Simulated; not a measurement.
# Cs4P6, Hartree-Fock: a self-consistent calculation at fixed positions

Program: an electronic-structure code (development build), plane waves with its own PAW datasets. The cell is a known structure type with other elements put in, at an estimated volume. It was generated, and needn't be a real material.

## Input

Lengths are in Å, energies in eV and positions fractional. Keys for the starting density, mixing and convergence are left out.

```yaml
crystal:
  lattice:
    - [-4.84817, 0.0, 4.530859]
    - [4.84817, 0.0, 4.530859]
    - [0.0, 7.356486, 4.530859]
  atoms:
    - { symbol: Cs, position: [0.718, 0.282, 0.0] }
    - { symbol: Cs, position: [0.282, 0.718, 0.0] }
    - { symbol: Cs, position: [0.75, 0.25, 0.5] }
    - { symbol: Cs, position: [0.25, 0.75, 0.5] }
    - { symbol: P, position: [0.1333, 0.1333, 0.147] }
    - { symbol: P, position: [0.2803, 0.2803, 0.853] }
    - { symbol: P, position: [0.8667, 0.8667, 0.853] }
    - { symbol: P, position: [0.7197, 0.7197, 0.147] }
    - { symbol: P, position: [0.8519, 0.8519, 0.2962] }
    - { symbol: P, position: [0.1481, 0.1481, 0.7038] }
kpoints:
  mp_grid: { grid: [2, 2, 1], shift: [0, 0, 0] }
magnetization:
  spin_polarized: false
scf:
  occupations: { method: fermi_dirac }
hamiltonian:
  pseudopotentials: { kind: paw }
  xc: hf
basis:
  ecutwfc: 420
```

## Result

The hybrid ran on the mesh above. Its free energy and density were then corrected to a 3×3×3 mesh, by adding the change that a PBE run showed between the two meshes.

- Free energy: -26881.1773 eV per cell, -2688.1177 eV per atom (its zero depends on the PAW datasets)
- Valence electrons: 66
- k-points at the start of the run: 3
- Spin: not polarised

Electrons near each atom are the smooth valence density's integral over a sphere (radii in Å: Cs 1.40, P 1.39). The spheres may overlap, only waves up to 11 Å⁻¹ are summed, and the values aren't ionic charges.

| Atom | Electrons |
|---|---|
| Cs 1 | 6.71 |
| Cs 2 | 6.71 |
| Cs 3 | 6.69 |
| Cs 4 | 6.69 |
| P 5 | 4.75 |
| P 6 | 4.75 |
| P 7 | 4.75 |
| P 8 | 4.75 |
| P 9 | 4.72 |
| P 10 | 4.72 |

Long-wave Fourier components of the smooth valence density, as its integral over the cell times exp(-iG·r), in electrons:

| h k l | d, Å | Re | Im |
|---|---|---|---|
| 0 0 1 | 7.356 | 7.95 | 0.00 |
| 0 1 0 | 6.037 | 5.86 | 0.00 |
| 0 1 1 | 6.037 | 5.86 | 0.00 |
| 1 0 0 | 6.037 | 5.86 | 0.00 |
| 1 0 1 | 6.037 | 5.86 | 0.00 |
| 1 -1 0 | 4.848 | -1.17 | 0.00 |
| 1 1 1 | 4.531 | -4.80 | 0.00 |
| 1 -1 1 | 4.048 | 5.81 | 0.00 |
| 1 -1 -1 | 4.048 | 5.81 | 0.00 |
| 0 1 2 | 3.941 | -6.56 | 0.00 |
| 0 1 -1 | 3.941 | -6.57 | 0.00 |
| 1 0 2 | 3.941 | -6.56 | 0.00 |
| 1 0 -1 | 3.941 | -6.57 | 0.00 |
| 1 1 0 | 3.858 | 10.3 | 0.00 |

This state isn't known to be the ground state.
